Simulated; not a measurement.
# Zr2Sn2Nd2, PBE: a self-consistent calculation at fixed positions

Program: an electronic-structure code (development build), plane waves with its own PAW datasets. The cell is a known structure type with other elements put in, then strained and with its atoms displaced. It was generated, and needn't be a real material.

## Input

Lengths are in Å, energies in eV and positions fractional. Keys for the starting density, mixing and convergence are left out.

```yaml
crystal:
  lattice:
    - [4.311097, 0.179367, 0.129308]
    - [0.179367, 4.335053, -0.064652]
    - [0.246535, -0.123263, 8.661059]
  atoms:
    - { symbol: Zr, position: [0.775973, 0.344412, 0.972616] }
    - { symbol: Zr, position: [0.28161, 0.765774, 0.007037] }
    - { symbol: Sn, position: [0.266275, 0.230539, 0.183914] }
    - { symbol: Sn, position: [0.807416, 0.777865, 0.797094] }
    - { symbol: Nd, position: [0.224795, 0.2011, 0.616566], spin: 3, spin_axis: [0.46153, 0.00573, 0.8871] }
    - { symbol: Nd, position: [0.757671, 0.752532, 0.336216], spin: 3, spin_axis: [0.43126, 0.03205, -0.90166] }
kpoints:
  mp_grid: { grid: [4, 4, 2], shift: [0.5, 0.5, 0.5] }
magnetization:
  noncollinear: true
  spin_orbit: false
scf:
  occupations: { method: fermi_dirac }
hamiltonian:
  pseudopotentials: { kind: paw }
  xc: pbe
basis:
  ecutwfc: 420
```

## Result

- Free energy: -35077.8315 eV per cell, -5846.3052 eV per atom (its zero depends on the PAW datasets)
- Energy extrapolated to zero smearing: -35077.6280 eV per cell
- Valence electrons: 80
- k-points at the start of the run: 16
- Spin: spinor wavefunctions
- Total spin moment of the cell: about (8.3, 0.3, -0.3) μB

Electrons near each atom are the smooth valence density's integral over a sphere (radii in Å: Zr 1.40, Sn 1.40, Nd 1.40). The spheres may overlap, only waves up to 11 Å⁻¹ are summed, and the values aren't ionic charges. The spin moments are the program's own, under a smooth weight round each atom that overlaps its neighbours', so an atom can show some of a neighbour's spin and they needn't add up to the total.

| Atom | Electrons | Spin moment (x, y, z), μB |
|---|---|---|
| Zr 1 | 10.41 | 0.03, 0.00, 0.00 |
| Zr 2 | 10.42 | 0.02, 0.00, 0.00 |
| Sn 3 | 12.69 | -0.02, 0.00, 0.00 |
| Sn 4 | 12.73 | -0.01, 0.00, 0.00 |
| Nd 5 | 11.53 | 3.27, 0.14, -0.10 |
| Nd 6 | 11.55 | 3.26, 0.14, -0.11 |

Long-wave Fourier components of the smooth valence density, as its integral over the cell times exp(-iG·r), in electrons:

| h k l | d, Å | Re | Im |
|---|---|---|---|
| 0 0 1 | 8.646 | 14.9 | -0.44 |
| 0 0 2 | 4.323 | -3.30 | -0.90 |
| 0 1 0 | 4.322 | 2.26 | 1.77 |
| 1 0 0 | 4.294 | 4.31 | -0.43 |
| 1 0 1 | 3.942 | -7.52 | 5.77 |
| 0 1 -1 | 3.918 | -0.47 | 0.53 |
| 0 1 1 | 3.816 | -8.50 | 3.28 |
| 1 0 -1 | 3.757 | 5.62 | -4.50 |
| 1 1 0 | 3.183 | -18.7 | -4.74 |
| 1 0 2 | 3.143 | -28.5 | -3.22 |
| 0 1 -2 | 3.108 | 16.6 | -0.62 |
| 0 1 2 | 3.008 | -24.6 | -6.79 |
| 1 1 1 | 3.007 | 11.1 | 0.26 |
| 1 1 -1 | 2.967 | 13.3 | -5.60 |

A later search on this cell and these settings reached a state 1.1 meV per atom lower, so the state above isn't the ground state. An open f shell has many self-consistent states, and a run often ends in a higher one.
